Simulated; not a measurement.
# Sr4Cl8, a composed functional: a self-consistent calculation at fixed positions

Program: an electronic-structure code (development build), plane waves with its own PAW datasets. The cell is a known structure type with other elements put in, at an estimated volume. It was generated, and needn't be a real material.

## Input

Lengths are in Å, energies in eV and positions fractional. Keys for the starting density, mixing and convergence are left out.

```yaml
crystal:
  lattice:
    - [7.815232, 0.0, 0.0]
    - [0.0, 4.683983, 0.0]
    - [0.0, 0.0, 9.374199]
  atoms:
    - { symbol: Sr, position: [0.2491, 0.25, 0.1179] }
    - { symbol: Sr, position: [0.2509, 0.75, 0.6179] }
    - { symbol: Sr, position: [0.7491, 0.25, 0.3821] }
    - { symbol: Sr, position: [0.7509, 0.75, 0.8821] }
    - { symbol: Cl, position: [0.1431, 0.25, 0.4299] }
    - { symbol: Cl, position: [0.3569, 0.75, 0.9299] }
    - { symbol: Cl, position: [0.6431, 0.25, 0.0701] }
    - { symbol: Cl, position: [0.8569, 0.75, 0.5701] }
    - { symbol: Cl, position: [0.0287, 0.25, 0.8293] }
    - { symbol: Cl, position: [0.4713, 0.75, 0.3293] }
    - { symbol: Cl, position: [0.5287, 0.25, 0.6707] }
    - { symbol: Cl, position: [0.9713, 0.75, 0.1707] }
kpoints:
  mp_grid: { grid: [3, 4, 2], shift: [0.0, 0.5, 0.5] }
magnetization:
  spin_polarized: false
scf:
  occupations: { method: methfessel_paxton, width: 0.1221 }
  lower_state_search: "off"
hamiltonian:
  pseudopotentials: { kind: paw }
  xc: { exchange: r2scan, correlation: pbe }
basis:
  ecutwfc: 500
```

## Result

- Free energy: -22921.9768 eV per cell, -1910.1647 eV per atom (its zero depends on the PAW datasets)
- Energy extrapolated to zero smearing: -22921.9768 eV per cell
- Valence electrons: 96
- k-points at the start of the run: 4
- Spin: not polarised

Electrons near each atom are the smooth valence density's integral over a sphere (radii in Å: Sr 1.40, Cl 1.28). The spheres may overlap, only waves up to 11 Å⁻¹ are summed, and the values aren't ionic charges.

| Atom | Electrons |
|---|---|
| Sr 1 | 7.89 |
| Sr 2 | 7.89 |
| Sr 3 | 7.89 |
| Sr 4 | 7.89 |
| Cl 5 | 6.28 |
| Cl 6 | 6.28 |
| Cl 7 | 6.28 |
| Cl 8 | 6.28 |
| Cl 9 | 6.24 |
| Cl 10 | 6.24 |
| Cl 11 | 6.24 |
| Cl 12 | 6.24 |

Long-wave Fourier components of the smooth valence density, as its integral over the cell times exp(-iG·r), in electrons:

| h k l | d, Å | Re | Im |
|---|---|---|---|
| 1 0 1 | 6.003 | -2.12 | 0.00 |
| 1 0 -1 | 6.003 | -2.12 | 0.00 |
| 0 0 2 | 4.687 | 4.55 | 0.00 |
| 0 1 1 | 4.190 | -7.61 | 0.00 |
| 0 1 -1 | 4.190 | 7.61 | 0.00 |
| 1 0 2 | 4.020 | -9.22 | 0.00 |
| 1 0 -2 | 4.020 | 9.22 | 0.00 |
| 2 0 0 | 3.908 | -10.1 | 0.00 |
| 1 1 1 | 3.693 | -5.34 | 0.00 |
| 1 1 -1 | 3.693 | -5.34 | 0.00 |
| 1 -1 1 | 3.693 | 5.34 | 0.00 |
| 1 -1 -1 | 3.693 | 5.34 | 0.00 |
| 2 0 1 | 3.607 | -2.16 | 0.00 |
| 2 0 -1 | 3.607 | 2.16 | 0.00 |

This state isn't known to be the ground state.
